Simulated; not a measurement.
# ZrF6Cs2, revPBE: a self-consistent calculation at fixed positions

Program: an electronic-structure code (development build), plane waves with its own PAW datasets. The cell matches entry 1534287 of the Crystallography Open Database, at 0.973 times its volume per atom.

## Input

Lengths are in Å, energies in eV and positions fractional. Keys for the starting density, mixing and convergence are left out.

```yaml
crystal:
  lattice:
    - [3.17538, 5.499916, 0.0]
    - [-3.17538, 5.499916, 0.0]
    - [0.0, 0.0, 4.963698]
  atoms:
    - { symbol: Zr, position: [0.0, 0.0, 0.0] }
    - { symbol: F, position: [0.16, 0.68, 0.198] }
    - { symbol: F, position: [0.16, 0.16, 0.198] }
    - { symbol: F, position: [0.68, 0.16, 0.198] }
    - { symbol: F, position: [0.84, 0.32, 0.802] }
    - { symbol: F, position: [0.32, 0.84, 0.802] }
    - { symbol: F, position: [0.84, 0.84, 0.802] }
    - { symbol: Cs, position: [0.3333, 0.3334, 0.692] }
    - { symbol: Cs, position: [0.6667, 0.6666, 0.308] }
kpoints:
  mp_grid: { grid: [4, 4, 4], shift: [0.0, 0.0, 0.5] }
magnetization:
  spin_polarized: false
scf:
  occupations: { method: fermi_dirac }
  lower_state_search: "off"
hamiltonian:
  pseudopotentials: { kind: paw }
  xc: revpbe
basis:
  ecutwfc: 420
```

## Result

- Free energy: -20416.7894 eV per cell, -2268.5322 eV per atom (its zero depends on the PAW datasets)
- Energy extrapolated to zero smearing: -20416.7894 eV per cell
- Valence electrons: 72
- k-points at the start of the run: 20
- Spin: not polarised

Electrons near each atom are the smooth valence density's integral over a sphere (radii in Å: Zr 1.40, F 0.96, Cs 1.40). The spheres may overlap, only waves up to 11 Å⁻¹ are summed, and the values aren't ionic charges.

| Atom | Electrons |
|---|---|
| Zr 1 | 10.55 |
| F 2 | 6.74 |
| F 3 | 6.74 |
| F 4 | 6.74 |
| F 5 | 6.74 |
| F 6 | 6.74 |
| F 7 | 6.74 |
| Cs 8 | 6.72 |
| Cs 9 | 6.72 |

Long-wave Fourier components of the smooth valence density, as its integral over the cell times exp(-iG·r), in electrons:

| h k l | d, Å | Re | Im |
|---|---|---|---|
| 0 1 0 | 5.500 | 11.4 | 0.00 |
| 1 0 0 | 5.500 | 11.4 | 0.00 |
| 1 1 0 | 5.500 | 11.4 | 0.00 |
| 0 0 1 | 4.964 | 17.1 | 0.00 |
| 0 1 1 | 3.685 | 8.97 | 0.00 |
| 0 1 -1 | 3.685 | 13.2 | 0.00 |
| 1 0 1 | 3.685 | 8.97 | 0.00 |
| 1 0 -1 | 3.685 | 13.2 | 0.00 |
| 1 1 1 | 3.685 | 13.2 | 0.00 |
| 1 1 -1 | 3.685 | 8.97 | 0.00 |
| 1 2 0 | 3.175 | 1.64 | 0.00 |
| 1 -1 0 | 3.175 | 1.64 | 0.00 |
| 2 1 0 | 3.175 | 1.64 | 0.00 |
| 0 2 0 | 2.750 | -12.9 | 0.00 |

This state isn't known to be the ground state.
